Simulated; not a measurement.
# CoBr4SnCu2, a composed functional: a self-consistent calculation at fixed positions

Program: an electronic-structure code (development build), plane waves with its own PAW datasets. The cell is a known structure type with other elements put in, then strained and with its atoms displaced. It was generated, and needn't be a real material.

## Input

Lengths are in Å, energies in eV and positions fractional. Keys for the starting density, mixing and convergence are left out.

```yaml
crystal:
  lattice:
    - [-0.00444, 5.884688, 0.050074]
    - [5.896243, -0.00444, 0.003738]
    - [2.94217, 2.890141, -5.871698]
  atoms:
    - { symbol: Co, position: [0.990693, 0.981278, 0.018847] }
    - { symbol: Br, position: [0.342117, 0.347668, 0.743898] }
    - { symbol: Br, position: [0.612052, 0.107327, 0.273036] }
    - { symbol: Br, position: [0.911003, 0.89223, 0.719802] }
    - { symbol: Br, position: [0.122338, 0.63079, 0.252768] }
    - { symbol: Sn, position: [0.492645, 0.522552, 0.980998] }
    - { symbol: Cu, position: [0.750102, 0.262491, 0.493638] }
    - { symbol: Cu, position: [0.264576, 0.746828, 0.502174] }
kpoints:
  mp_grid: { grid: [4, 4, 3], shift: [0.0, 0.5, 0.5] }
magnetization:
  spin_polarized: false
scf:
  occupations: { method: fermi_dirac }
  lower_state_search: "off"
hamiltonian:
  pseudopotentials: { kind: paw }
  xc:
    exchange: { pbe: { weight: 1.0, kappa: 0.717, mu: 0.1316 } }
    correlation: lyp
basis:
  ecutwfc: 420
```

## Result

- Free energy: -35142.4135 eV per cell, -4392.8017 eV per atom (its zero depends on the PAW datasets)
- Energy extrapolated to zero smearing: -35142.2745 eV per cell
- Valence electrons: 97
- k-points at the start of the run: 24
- Spin: not polarised

Electrons near each atom are the smooth valence density's integral over a sphere (radii in Å: Co 1.39, Br 1.40, Sn 1.40, Cu 1.40). The spheres may overlap, only waves up to 11 Å⁻¹ are summed, and the values aren't ionic charges.

| Atom | Electrons |
|---|---|
| Co 1 | 16.37 |
| Br 2 | 6.18 |
| Br 3 | 6.19 |
| Br 4 | 6.18 |
| Br 5 | 6.26 |
| Sn 6 | 12.21 |
| Cu 7 | 18.33 |
| Cu 8 | 18.46 |

Long-wave Fourier components of the smooth valence density, as its integral over the cell times exp(-iG·r), in electrons:

| h k l | d, Å | Re | Im |
|---|---|---|---|
| 0 0 1 | 5.898 | -10.1 | -0.94 |
| 1 0 0 | 5.301 | 3.76 | -1.40 |
| 0 1 0 | 5.277 | 3.94 | 3.01 |
| 0 1 1 | 5.271 | 5.22 | 0.68 |
| 1 0 1 | 5.230 | 7.79 | -1.95 |
| 1 -1 0 | 4.168 | -8.16 | 1.10 |
| 1 1 1 | 4.162 | -7.67 | 2.01 |
| 1 -1 -1 | 3.422 | 52.6 | -13.3 |
| 1 1 0 | 3.421 | 52.1 | 12.6 |
| 1 -1 1 | 3.386 | 52.0 | 13.9 |
| 1 1 2 | 3.380 | 53.8 | -14.4 |
| 1 0 -1 | 3.295 | 3.87 | 1.37 |
| 0 1 -1 | 3.273 | 4.96 | 4.89 |
| 0 1 2 | 3.269 | 4.92 | -2.25 |

This state isn't known to be the ground state.
